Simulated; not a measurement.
# PNa2Cl3, r2SCAN: a self-consistent calculation at fixed positions

Program: an electronic-structure code (development build), plane waves with its own PAW datasets. The cell is a crystal's, with a point defect. It was generated, and needn't be a real material.

## Input

Lengths are in Å, energies in eV and positions fractional. Keys for the starting density, mixing and convergence are left out.

```yaml
crystal:
  lattice:
    - [5.568784, 0.029715, 0.054784]
    - [0.029715, 5.528876, -0.024791]
    - [0.054784, -0.024791, 5.473769]
  atoms:
    - { symbol: P, position: [0.075177, 0.068791, 0.9817] }
    - { symbol: Na, position: [0.557336, 0.940558, 0.051113] }
    - { symbol: Na, position: [0.986035, 0.532703, 0.98018] }
    - { symbol: Cl, position: [0.970569, 0.584639, 0.551028] }
    - { symbol: Cl, position: [0.488753, 0.972075, 0.519161] }
    - { symbol: Cl, position: [0.47479, 0.474739, 0.012367] }
kpoints:
  mp_grid: { grid: [3, 3, 4], shift: [0.0, 0.0, 0.0] }
magnetization:
  spin_polarized: false
scf:
  occupations: { method: methfessel_paxton, width: 0.0992 }
  lower_state_search: "off"
hamiltonian:
  pseudopotentials: { kind: paw }
  xc: r2scan
basis:
  ecutwfc: 500
```

## Result

- Free energy: -6988.5736 eV per cell, -1164.7623 eV per atom (its zero depends on the PAW datasets)
- Energy extrapolated to zero smearing: -6988.5736 eV per cell
- Valence electrons: 44
- k-points at the start of the run: 19
- Spin: not polarised

Electrons near each atom are the smooth valence density's integral over a sphere (radii in Å: P 1.39, Na 1.40, Cl 1.28). The spheres may overlap, only waves up to 11 Å⁻¹ are summed, and the values aren't ionic charges.

| Atom | Electrons |
|---|---|
| P 1 | 3.72 |
| Na 2 | 8.31 |
| Na 3 | 8.43 |
| Cl 4 | 6.09 |
| Cl 5 | 6.06 |
| Cl 6 | 6.13 |

Long-wave Fourier components of the smooth valence density, as its integral over the cell times exp(-iG·r), in electrons:

| h k l | d, Å | Re | Im |
|---|---|---|---|
| 1 0 0 | 5.568 | -2.34 | 1.56 |
| 0 1 0 | 5.529 | -2.38 | 6.05 |
| 0 0 1 | 5.473 | 13.2 | 1.03 |
| 1 1 0 | 3.945 | -17.3 | 0.69 |
| 1 0 1 | 3.942 | -0.81 | 5.26 |
| 0 1 -1 | 3.907 | -3.57 | 2.28 |
| 1 -1 0 | 3.902 | -13.5 | 0.04 |
| 0 1 1 | 3.872 | -3.77 | -4.05 |
| 1 0 -1 | 3.865 | -1.82 | -3.94 |
| 1 1 1 | 3.212 | -1.44 | -0.42 |
| 1 -1 1 | 3.208 | 3.13 | 3.61 |
| 1 1 -1 | 3.188 | -1.20 | 0.53 |
| 1 -1 -1 | 3.147 | -1.86 | 4.91 |
| 2 0 0 | 2.784 | 20.9 | -1.61 |

This state isn't known to be the ground state.
